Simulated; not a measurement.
# SnBaAg2Se4, BLYP: a self-consistent calculation at fixed positions

Program: an electronic-structure code (development build), plane waves with its own PAW datasets. The cell is a known structure type with other elements put in, at an estimated volume. It was generated, and needn't be a real material.

## Input

Lengths are in Å, energies in eV and positions fractional. Keys for the starting density, mixing and convergence are left out.

```yaml
crystal:
  lattice:
    - [-3.603866, 3.708541, 4.214042]
    - [3.603866, -3.708541, 4.214042]
    - [3.603866, 3.708541, -4.214042]
  atoms:
    - { symbol: Sn, position: [0.5, 0.5, 0.0] }
    - { symbol: Ba, position: [0.0, 0.0, 0.0] }
    - { symbol: Ag, position: [0.7092, 0.2092, 0.5] }
    - { symbol: Ag, position: [0.2908, 0.7908, 0.5] }
    - { symbol: Se, position: [0.85125, 0.85325, 0.384] }
    - { symbol: Se, position: [0.46925, 0.46725, 0.616] }
    - { symbol: Se, position: [0.14875, 0.53275, 0.002] }
    - { symbol: Se, position: [0.53075, 0.14675, 0.998] }
kpoints:
  mp_grid: { grid: [3, 4, 4], shift: [0.0, 0.5, 0.0] }
magnetization:
  spin_polarized: false
scf:
  occupations: { method: fermi_dirac }
  lower_state_search: "off"
hamiltonian:
  pseudopotentials: { kind: paw }
  xc: blyp
basis:
  ecutwfc: 420
```

## Result

- Free energy: -49146.4498 eV per cell, -6143.3062 eV per atom (its zero depends on the PAW datasets)
- Energy extrapolated to zero smearing: -49146.4490 eV per cell
- Valence electrons: 126
- k-points at the start of the run: 24
- Spin: not polarised

Electrons near each atom are the smooth valence density's integral over a sphere (radii in Å: Sn 1.40, Ba 1.40, Ag 1.40, Se 1.40). The spheres may overlap, only waves up to 11 Å⁻¹ are summed, and the values aren't ionic charges.

| Atom | Electrons |
|---|---|
| Sn 1 | 12.62 |
| Ba 2 | 7.29 |
| Ag 3 | 17.97 |
| Ag 4 | 17.97 |
| Se 5 | 15.15 |
| Se 6 | 15.15 |
| Se 7 | 15.15 |
| Se 8 | 15.15 |

Long-wave Fourier components of the smooth valence density, as its integral over the cell times exp(-iG·r), in electrons:

| h k l | d, Å | Re | Im |
|---|---|---|---|
| 0 1 -1 | 5.568 | -24.1 | 0.00 |
| 1 0 0 | 5.568 | -24.1 | 0.00 |
| 0 1 0 | 5.478 | -6.79 | 0.00 |
| 1 0 -1 | 5.478 | -6.79 | 0.00 |
| 0 0 1 | 5.169 | -7.95 | 0.00 |
| 1 -1 0 | 5.169 | -7.95 | 0.00 |
| 1 1 -1 | 4.214 | -33.2 | 0.00 |
| 1 -1 1 | 3.708 | 6.59 | 0.00 |
| 1 -1 -1 | 3.604 | 5.50 | 0.00 |
| 0 2 -1 | 3.266 | 33.4 | -36.4 |
| 1 1 0 | 3.266 | 33.4 | 36.4 |
| 1 1 -2 | 3.266 | 33.4 | 36.4 |
| 2 0 -1 | 3.266 | 33.4 | -36.4 |
| 0 1 -2 | 3.071 | 7.96 | -23.8 |

This state isn't known to be the ground state.
